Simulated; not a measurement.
# As2Rh2La2, r2SCAN: a self-consistent calculation at fixed positions

Program: an electronic-structure code (development build), plane waves with its own PAW datasets. The cell is strained, with displaced atoms. It was generated, and needn't be a real material.

## Input

Lengths are in Å, energies in eV and positions fractional. Keys for the starting density, mixing and convergence are left out.

```yaml
crystal:
  lattice:
    - [-0.087009, 4.004167, -0.015413]
    - [4.250317, -0.087009, 0.081368]
    - [1.936389, 1.986097, -7.525432]
  atoms:
    - { symbol: As, position: [0.007999, 0.002468, 0.995086] }
    - { symbol: As, position: [0.743733, 0.240162, 0.501254] }
    - { symbol: Rh, position: [0.164527, 0.170899, 0.669868] }
    - { symbol: Rh, position: [0.916546, 0.412915, 0.168545] }
    - { symbol: La, position: [0.575579, 0.584271, 0.835262] }
    - { symbol: La, position: [0.327697, 0.823368, 0.339963] }
kpoints:
  mp_grid: { grid: [5, 4, 3], shift: [0.0, 0.0, 0.5] }
magnetization:
  spin_polarized: false
scf:
  occupations: { method: fermi_dirac }
  lower_state_search: "off"
hamiltonian:
  pseudopotentials: { kind: paw }
  xc: r2scan
basis:
  ecutwfc: 500
```

## Result

- Free energy: -35096.5888 eV per cell, -5849.4315 eV per atom (its zero depends on the PAW datasets)
- Energy extrapolated to zero smearing: -35096.5392 eV per cell
- Valence electrons: 86
- k-points at the start of the run: 31
- Spin: not polarised

Electrons near each atom are the smooth valence density's integral over a sphere (radii in Å: As 1.40, Rh 1.40, La 1.40). The spheres may overlap, only waves up to 11 Å⁻¹ are summed, and the values aren't ionic charges.

| Atom | Electrons |
|---|---|
| As 1 | 14.42 |
| As 2 | 14.53 |
| Rh 3 | 16.58 |
| Rh 4 | 16.43 |
| La 5 | 8.22 |
| La 6 | 8.22 |

Long-wave Fourier components of the smooth valence density, as its integral over the cell times exp(-iG·r), in electrons:

| h k l | d, Å | Re | Im |
|---|---|---|---|
| 0 0 1 | 7.554 | -0.10 | 0.73 |
| 0 1 0 | 4.128 | 5.15 | -22.1 |
| 0 1 1 | 4.047 | 4.74 | 21.5 |
| 1 0 1 | 3.874 | 21.9 | -5.43 |
| 1 0 0 | 3.862 | 21.0 | 4.02 |
| 0 0 2 | 3.777 | 4.64 | -11.0 |
| 0 1 -1 | 3.308 | -5.90 | 2.80 |
| 0 1 2 | 3.187 | -4.84 | -2.19 |
| 1 0 2 | 3.143 | 3.08 | -4.88 |
| 1 0 -1 | 3.123 | 3.49 | 4.16 |
| 1 -1 0 | 2.975 | -0.01 | 0.87 |
| 1 1 1 | 2.853 | 0.04 | -1.81 |
| 1 -1 1 | 2.798 | 12.8 | 23.3 |
| 1 -1 -1 | 2.739 | 13.0 | -23.8 |

This state isn't known to be the ground state.
